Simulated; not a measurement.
# La3In3Au3, PBE: a self-consistent calculation at fixed positions

Program: an electronic-structure code (development build), plane waves with its own PAW datasets. The cell is a known structure type with other elements put in, then strained and with its atoms displaced. It was generated, and needn't be a real material.

## Input

Lengths are in Å, energies in eV and positions fractional. Keys for the starting density, mixing and convergence are left out.

```yaml
crystal:
  lattice:
    - [4.006181, 6.885039, 0.10129]
    - [-3.717934, 6.71862, 0.00946]
    - [0.04634, 0.032266, 3.998909]
  atoms:
    - { symbol: La, position: [0.585418, 0.417999, 0.483652] }
    - { symbol: La, position: [0.444925, 0.984228, 0.520144] }
    - { symbol: La, position: [0.979062, 0.580156, 0.51684] }
    - { symbol: In, position: [0.249301, 0.740802, 0.007259] }
    - { symbol: In, position: [0.75213, 0.999972, 0.996419] }
    - { symbol: In, position: [0.003778, 0.229554, 0.971834] }
    - { symbol: Au, position: [0.328839, 0.321865, 0.012519] }
    - { symbol: Au, position: [0.687288, 0.64923, 0.975906] }
    - { symbol: Au, position: [0.97781, 0.011925, 0.46179] }
kpoints:
  mp_grid: { grid: [3, 3, 5], shift: [0.5, 0.0, 0.5] }
magnetization:
  spin_polarized: false
scf:
  occupations: { method: fermi_dirac }
  lower_state_search: "off"
hamiltonian:
  pseudopotentials: { kind: paw }
  xc: pbe
basis:
  ecutwfc: 420
```

## Result

- Free energy: -74997.1621 eV per cell, -8333.0180 eV per atom (its zero depends on the PAW datasets)
- Energy extrapolated to zero smearing: -74997.0922 eV per cell
- Valence electrons: 129
- k-points at the start of the run: 23
- Spin: not polarised

Electrons near each atom are the smooth valence density's integral over a sphere (radii in Å: La 1.40, In 1.40, Au 1.40). The spheres may overlap, only waves up to 11 Å⁻¹ are summed, and the values aren't ionic charges.

| Atom | Electrons |
|---|---|
| La 1 | 8.29 |
| La 2 | 8.30 |
| La 3 | 8.32 |
| In 4 | 11.55 |
| In 5 | 11.67 |
| In 6 | 11.65 |
| Au 7 | 17.95 |
| Au 8 | 18.08 |
| Au 9 | 18.06 |

Long-wave Fourier components of the smooth valence density, as its integral over the cell times exp(-iG·r), in electrons:

| h k l | d, Å | Re | Im |
|---|---|---|---|
| 1 0 0 | 6.837 | 6.84 | 5.52 |
| 1 1 0 | 6.796 | 3.71 | 0.36 |
| 0 1 0 | 6.592 | 5.17 | -2.04 |
| 0 0 1 | 3.998 | 24.6 | -0.15 |
| 2 1 0 | 3.982 | 27.7 | -7.00 |
| 1 -1 0 | 3.859 | 26.4 | 7.98 |
| 1 2 0 | 3.837 | 25.7 | 9.60 |
| 1 0 1 | 3.494 | -13.9 | -4.57 |
| 1 1 1 | 3.469 | -9.42 | -5.53 |
| 0 1 -1 | 3.437 | -11.8 | 2.20 |
| 1 1 -1 | 3.423 | -17.6 | 5.15 |
| 2 0 0 | 3.418 | -1.43 | 5.11 |
| 1 0 -1 | 3.409 | -8.87 | -1.49 |
| 0 1 1 | 3.400 | -14.6 | -3.42 |

This state isn't known to be the ground state.
